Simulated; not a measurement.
# Ta3Ge6, a composed functional: a self-consistent calculation at fixed positions

Program: an electronic-structure code (development build), plane waves with its own PAW datasets. The cell matches entry 1539265 of the Crystallography Open Database, at 1.042 times its volume per atom.

## Input

Lengths are in Å, energies in eV and positions fractional. Keys for the starting density, mixing and convergence are left out.

```yaml
crystal:
  lattice:
    - [2.513623, 4.353718, 0.0]
    - [-2.513623, 4.353718, 0.0]
    - [0.0, 0.0, 7.756843]
  atoms:
    - { symbol: Ta, position: [0.5, 0.5, 0.5] }
    - { symbol: Ta, position: [0.5, 0.0, 0.83333] }
    - { symbol: Ta, position: [0.0, 0.5, 0.16667] }
    - { symbol: Ge, position: [0.167, 0.167, 0.5] }
    - { symbol: Ge, position: [0.833, 0.334, 0.83333] }
    - { symbol: Ge, position: [0.666, 0.167, 0.16667] }
    - { symbol: Ge, position: [0.833, 0.833, 0.5] }
    - { symbol: Ge, position: [0.167, 0.666, 0.83333] }
    - { symbol: Ge, position: [0.334, 0.833, 0.16667] }
kpoints:
  mp_grid: { grid: [4, 4, 3], shift: [0.0, 0.0, 0.5] }
magnetization:
  spin_polarized: false
scf:
  occupations: { method: fermi_dirac }
  lower_state_search: "off"
hamiltonian:
  pseudopotentials: { kind: paw }
  xc: { exchange: pbe, correlation: pbe }
basis:
  ecutwfc: 420
```

## Result

- Free energy: -55566.6039 eV per cell, -6174.0671 eV per atom (its zero depends on the PAW datasets)
- Energy extrapolated to zero smearing: -55566.5281 eV per cell
- Valence electrons: 123
- k-points at the start of the run: 8
- Spin: not polarised

Electrons near each atom are the smooth valence density's integral over a sphere (radii in Å: Ta 1.40, Ge 1.40). The spheres may overlap, only waves up to 11 Å⁻¹ are summed, and the values aren't ionic charges.

| Atom | Electrons |
|---|---|
| Ta 1 | 10.86 |
| Ta 2 | 10.86 |
| Ta 3 | 10.86 |
| Ge 4 | 12.85 |
| Ge 5 | 12.85 |
| Ge 6 | 12.85 |
| Ge 7 | 12.85 |
| Ge 8 | 12.85 |
| Ge 9 | 12.85 |

Long-wave Fourier components of the smooth valence density, as its integral over the cell times exp(-iG·r), in electrons:

| h k l | d, Å | Re | Im |
|---|---|---|---|
| 0 1 0 | 4.354 | 2.20 | 0.00 |
| 1 0 0 | 4.354 | 2.20 | 0.00 |
| 1 1 0 | 4.354 | 2.20 | 0.00 |
| 0 1 1 | 3.797 | -2.64 | -4.58 |
| 0 1 -1 | 3.797 | -2.64 | 4.58 |
| 1 0 1 | 3.797 | -2.64 | 4.58 |
| 1 0 -1 | 3.797 | -2.64 | -4.58 |
| 1 1 1 | 3.797 | 5.29 | 0.00 |
| 1 1 -1 | 3.797 | 5.29 | 0.00 |
| 0 1 2 | 2.896 | 3.24 | -5.61 |
| 0 1 -2 | 2.896 | 3.24 | 5.61 |
| 1 0 2 | 2.896 | 3.24 | 5.61 |
| 1 0 -2 | 2.896 | 3.24 | -5.61 |
| 1 1 2 | 2.896 | -6.48 | 0.00 |

This state isn't known to be the ground state.
